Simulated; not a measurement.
# BF4, r2SCAN: a self-consistent calculation at fixed positions

Program: an electronic-structure code (development build), plane waves with its own PAW datasets. The system is an isolated atom, molecule or cluster in a periodic box.

## Input

Lengths are in Å, energies in eV and positions fractional. Keys for the starting density, mixing and convergence are left out.

```yaml
crystal:
  lattice:
    - [8.823044, 0.0, 0.0]
    - [0.0, 8.823044, 0.0]
    - [0.0, 0.0, 8.823044]
  atoms:
    - { symbol: B, position: [0.5, 0.5, 0.5], spin: 0.2 }
    - { symbol: F, position: [0.586469593, 0.586469593, 0.586469593], spin: 0.2 }
    - { symbol: F, position: [0.586469593, 0.413530407, 0.413530407], spin: 0.2 }
    - { symbol: F, position: [0.413530407, 0.586469593, 0.413530407], spin: 0.2 }
    - { symbol: F, position: [0.413530407, 0.413530407, 0.586469593], spin: 0.2 }
kpoints:
  mp_grid: { grid: [1, 1, 1], shift: [0.0, 0.0, 0.0] }
magnetization:
  spin_polarized: true
scf:
  occupations: { method: gaussian, width: 0.1018 }
hamiltonian:
  pseudopotentials: { kind: paw }
  xc: r2scan
basis:
  ecutwfc: 500
```

## Result

- Free energy: -3394.5341 eV per cell, -678.9068 eV per atom (its zero depends on the PAW datasets)
- Energy extrapolated to zero smearing: -3394.5277 eV per cell
- Valence electrons: 31
- k-points at the start of the run: 1 (the crystal's symmetry wasn't imposed)
- Spin: collinear
- Total spin moment of the cell: about 1.0 μB

Electrons near each atom are the smooth valence density's integral over a sphere (radii in Å: B 1.15, F 0.96). The spheres may overlap, only waves up to 11 Å⁻¹ are summed, and the values aren't ionic charges. The spin moments are the program's own, from other spheres that don't overlap.

| Atom | Electrons | Spin moment, μB |
|---|---|---|
| B 1 | 7.81 | -0.01 |
| F 2 | 6.81 | 0.19 |
| F 3 | 6.81 | 0.19 |
| F 4 | 6.81 | 0.19 |
| F 5 | 6.81 | 0.19 |

Long-wave Fourier components of the smooth valence density, as its integral over the cell times exp(-iG·r), in electrons:

| h k l | d, Å | Re | Im |
|---|---|---|---|
| 0 0 1 | 8.823 | -25.8 | 0.00 |
| 0 1 0 | 8.823 | -25.8 | 0.00 |
| 1 0 0 | 8.823 | -25.8 | 0.00 |
| 0 1 1 | 6.239 | 21.6 | 0.00 |
| 0 1 -1 | 6.239 | 21.6 | 0.00 |
| 1 0 1 | 6.239 | 21.6 | 0.00 |
| 1 0 -1 | 6.239 | 21.6 | 0.00 |
| 1 1 0 | 6.239 | 21.6 | 0.00 |
| 1 -1 0 | 6.239 | 21.6 | 0.00 |
| 1 1 1 | 5.094 | -18.0 | -3.59 |
| 1 1 -1 | 5.094 | -18.0 | 3.59 |
| 1 -1 1 | 5.094 | -18.0 | 3.59 |
| 1 -1 -1 | 5.094 | -18.0 | -3.59 |
| 0 0 2 | 4.412 | 13.3 | 0.00 |

This state isn't known to be the ground state.
